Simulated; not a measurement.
# Ru4Y2, r2SCAN: a self-consistent calculation at fixed positions

Program: an electronic-structure code (development build), plane waves with its own PAW datasets. The cell is a known structure type with other elements put in, then strained and with its atoms displaced. It was generated, and needn't be a real material.

## Input

Lengths are in Å, energies in eV and positions fractional. Keys for the starting density, mixing and convergence are left out.

```yaml
crystal:
  lattice:
    - [0.009523, 3.720279, 3.704787]
    - [3.771269, -0.021731, 3.736041]
    - [3.772652, 3.752915, -0.023113]
  atoms:
    - { symbol: Ru, position: [0.621876, 0.622761, 0.625067] }
    - { symbol: Ru, position: [0.118962, 0.625579, 0.632817] }
    - { symbol: Ru, position: [0.630209, 0.615897, 0.122797] }
    - { symbol: Ru, position: [0.623185, 0.13158, 0.626813] }
    - { symbol: "Y", position: [0.001668, 0.00158, 0.005335] }
    - { symbol: "Y", position: [0.238676, 0.260158, 0.253569] }
kpoints:
  mp_grid: { grid: [4, 4, 4], shift: [0.5, 0.0, 0.0] }
magnetization:
  spin_polarized: false
scf:
  occupations: { method: fermi_dirac }
  lower_state_search: "off"
hamiltonian:
  pseudopotentials: { kind: paw }
  xc: r2scan
basis:
  ecutwfc: 500
```

## Result

- Free energy: -31284.0952 eV per cell, -5214.0159 eV per atom (its zero depends on the PAW datasets)
- Energy extrapolated to zero smearing: -31283.9935 eV per cell
- Valence electrons: 86
- k-points at the start of the run: 32
- Spin: not polarised

Electrons near each atom are the smooth valence density's integral over a sphere (radii in Å: Ru 1.40, Y 1.40). The spheres may overlap, only waves up to 11 Å⁻¹ are summed, and the values aren't ionic charges.

| Atom | Electrons |
|---|---|
| Ru 1 | 15.31 |
| Ru 2 | 15.32 |
| Ru 3 | 15.31 |
| Ru 4 | 15.30 |
| Y 5 | 8.99 |
| Y 6 | 8.99 |

Long-wave Fourier components of the smooth valence density, as its integral over the cell times exp(-iG·r), in electrons:

| h k l | d, Å | Re | Im |
|---|---|---|---|
| 0 0 1 | 4.351 | -9.70 | 10.6 |
| 0 1 0 | 4.349 | -11.6 | 9.16 |
| 1 1 1 | 4.315 | -10.5 | -10.1 |
| 1 0 0 | 4.300 | -9.27 | 10.4 |
| 0 1 1 | 3.767 | -0.64 | 0.27 |
| 1 0 1 | 3.747 | 0.57 | -0.61 |
| 1 1 0 | 3.732 | 0.62 | -0.18 |
| 0 1 -1 | 2.664 | 8.87 | 0.33 |
| 1 1 2 | 2.661 | 8.83 | -2.30 |
| 1 2 1 | 2.654 | 8.81 | 0.32 |
| 1 -1 0 | 2.653 | 8.77 | -0.94 |
| 1 0 -1 | 2.648 | 8.82 | 0.54 |
| 2 1 1 | 2.625 | 8.69 | -0.90 |
| 0 1 2 | 2.272 | 13.6 | 13.5 |

This state isn't known to be the ground state.
